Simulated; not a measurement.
# Ge8O16, PBE +U: a self-consistent calculation at fixed positions

Program: an electronic-structure code (development build), plane waves with its own PAW datasets. The cell is a crystal's, with a point defect. It was generated, and needn't be a real material.

## Input

Lengths are in Å, energies in eV and positions fractional. Keys for the starting density, mixing and convergence are left out.

```yaml
crystal:
  lattice:
    - [4.45473107, 4.45473107, 0.0]
    - [-4.45473107, 4.45473107, 0.0]
    - [0.0, 0.0, 5.88024501]
  atoms:
    - { symbol: Ge, position: [0.0, 0.009245823, 0.011793142] }
    - { symbol: Ge, position: [0.0, 0.009245823, 0.488206858] }
    - { symbol: Ge, position: [0.5, 0.5, 0.0] }
    - { symbol: Ge, position: [0.5, 0.5, 0.5] }
    - { symbol: Ge, position: [0.5, 0.0, 0.25] }
    - { symbol: Ge, position: [0.5, 0.0, 0.75] }
    - { symbol: Ge, position: [0.0, 0.5, 0.25] }
    - { symbol: Ge, position: [0.0, 0.485624668, 0.75] }
    - { symbol: O, position: [0.304, 0.0, 0.0] }
    - { symbol: O, position: [0.304, 0.0, 0.5] }
    - { symbol: O, position: [0.804, 0.5, 0.0] }
    - { symbol: O, position: [0.804, 0.5, 0.5] }
    - { symbol: O, position: [0.696, 0.0, 0.0] }
    - { symbol: O, position: [0.696, 0.0, 0.5] }
    - { symbol: O, position: [0.196, 0.5, 0.0] }
    - { symbol: O, position: [0.196, 0.5, 0.5] }
    - { symbol: O, position: [0.5, 0.696, 0.25] }
    - { symbol: O, position: [0.5, 0.696, 0.75] }
    - { symbol: O, position: [0.0, 0.196, 0.25] }
    - { symbol: O, position: [0.0, 0.196, 0.75] }
    - { symbol: O, position: [0.5, 0.304, 0.25] }
    - { symbol: O, position: [0.5, 0.304, 0.75] }
    - { symbol: O, position: [0.0, 0.804, 0.25] }
    - { symbol: O, position: [0.0, 0.804, 0.75], spin: 1.0 }
kpoints:
  mp_grid: { grid: [3, 3, 3], shift: [0.0, 0.0, 0.5] }
magnetization:
  spin_polarized: true
scf:
  occupations: { method: fermi_dirac }
hamiltonian:
  pseudopotentials: { kind: paw }
  xc: pbe
  hubbard:
    projectors: all-electron-ortho-atomic
    sites: [{ species: O, l: p, u_eff: 8.48 }]
basis:
  ecutwfc: 420
total_charge: 1
```

## Result

- Free energy: -43394.1240 eV per cell, -1808.0885 eV per atom (its zero depends on the PAW datasets)
- Energy extrapolated to zero smearing: -43394.1240 eV per cell
- Valence electrons: 207
- k-points at the start of the run: 8
- Spin: collinear

Electrons near each atom are the smooth valence density's integral over a sphere (radii in Å: Ge 1.40, O 0.95). The spheres may overlap, only waves up to 11 Å⁻¹ are summed, and the values aren't ionic charges. The spin moments are the program's own, from other spheres that don't overlap.

| Atom | Electrons | Spin moment, μB |
|---|---|---|
| Ge 1 | 14.00 | 0.00 |
| Ge 2 | 14.00 | 0.00 |
| Ge 3 | 13.93 | 0.00 |
| Ge 4 | 13.93 | 0.00 |
| Ge 5 | 13.92 | 0.00 |
| Ge 6 | 13.94 | 0.00 |
| Ge 7 | 13.93 | 0.00 |
| Ge 8 | 14.00 | 0.00 |
| O 9 | 5.86 | 0.01 |
| O 10 | 5.86 | 0.01 |
| O 11 | 5.86 | 0.00 |
| O 12 | 5.86 | 0.00 |
| O 13 | 5.86 | 0.01 |
| O 14 | 5.86 | 0.01 |
| O 15 | 5.86 | 0.00 |
| O 16 | 5.86 | 0.00 |
| O 17 | 5.87 | 0.00 |
| O 18 | 5.87 | 0.00 |
| O 19 | 5.94 | 0.00 |
| O 20 | 5.89 | 0.00 |
| O 21 | 5.87 | 0.00 |
| O 22 | 5.87 | 0.00 |
| O 23 | 5.87 | 0.00 |
| O 24 | 5.54 | 0.83 |

Long-wave Fourier components of the smooth valence density, as its integral over the cell times exp(-iG·r), in electrons:

| h k l | d, Å | Re | Im |
|---|---|---|---|
| 0 1 0 | 6.300 | -0.12 | -2.72 |
| 1 0 0 | 6.300 | -0.30 | 0.00 |
| 0 0 1 | 5.880 | 0.00 | -2.04 |
| 1 1 0 | 4.455 | -0.08 | -2.52 |
| 1 -1 0 | 4.455 | -0.08 | 2.52 |
| 0 1 1 | 4.299 | 1.23 | -1.69 |
| 0 1 -1 | 4.299 | -1.23 | 1.69 |
| 1 0 1 | 4.299 | 0.00 | -1.90 |
| 1 0 -1 | 4.299 | 0.00 | 1.90 |
| 1 1 1 | 3.551 | 1.11 | -1.58 |
| 1 1 -1 | 3.551 | -1.11 | 1.58 |
| 1 -1 1 | 3.551 | -1.11 | -1.58 |
| 1 -1 -1 | 3.551 | 1.11 | 1.58 |
| 0 2 0 | 3.150 | 84.8 | -0.73 |

This state isn't known to be the ground state.
